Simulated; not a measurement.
# RuZr, a composed functional: a self-consistent calculation at fixed positions

Program: an electronic-structure code (development build), plane waves with its own PAW datasets. The cell matches entry 1539013 of the Crystallography Open Database, at 1.011 times its volume per atom.

## Input

Lengths are in Å, energies in eV and positions fractional. Keys for the starting density, mixing and convergence are left out.

```yaml
crystal:
  lattice:
    - [3.26223287, 0.0, 0.0]
    - [0.0, 3.26223287, 0.0]
    - [0.0, 0.0, 3.26223287]
  atoms:
    - { symbol: Ru, position: [0.0, 0.0, 0.0] }
    - { symbol: Zr, position: [0.5, 0.5, 0.5] }
kpoints:
  mp_grid: { grid: [6, 6, 6], shift: [0.5, 0.5, 0.5] }
magnetization:
  spin_polarized: false
scf:
  occupations: { method: cold, width: 0.0193 }
hamiltonian:
  pseudopotentials: { kind: paw }
  xc:
    exchange: { pbe: { weight: 1.0, kappa: 0.693, mu: 0.1812 } }
    correlation: pbe
basis:
  ecutwfc: 420
```

## Result

- Free energy: -10008.8891 eV per cell, -5004.4445 eV per atom (its zero depends on the PAW datasets)
- Energy extrapolated to zero smearing: -10008.8892 eV per cell
- Valence electrons: 28
- k-points at the start of the run: 10
- Spin: not polarised

Electrons near each atom are the smooth valence density's integral over a sphere (radii in Å: Ru 1.40, Zr 1.40). The spheres may overlap, only waves up to 11 Å⁻¹ are summed, and the values aren't ionic charges.

| Atom | Electrons |
|---|---|
| Ru 1 | 15.21 |
| Zr 2 | 10.20 |

Long-wave Fourier components of the smooth valence density, as its integral over the cell times exp(-iG·r), in electrons:

| h k l | d, Å | Re | Im |
|---|---|---|---|
| 0 0 1 | 3.262 | 3.90 | 0.00 |
| 0 1 0 | 3.262 | 3.90 | 0.00 |
| 1 0 0 | 3.262 | 3.90 | 0.00 |
| 0 1 1 | 2.307 | 11.2 | 0.00 |
| 0 1 -1 | 2.307 | 11.2 | 0.00 |
| 1 0 1 | 2.307 | 11.2 | 0.00 |
| 1 0 -1 | 2.307 | 11.2 | 0.00 |
| 1 1 0 | 2.307 | 11.2 | 0.00 |
| 1 -1 0 | 2.307 | 11.2 | 0.00 |
| 1 1 1 | 1.883 | 2.36 | 0.00 |
| 1 1 -1 | 1.883 | 2.36 | 0.00 |
| 1 -1 1 | 1.883 | 2.36 | 0.00 |
| 1 -1 -1 | 1.883 | 2.36 | 0.00 |
| 0 0 2 | 1.631 | 5.68 | 0.00 |

This state isn't known to be the ground state.
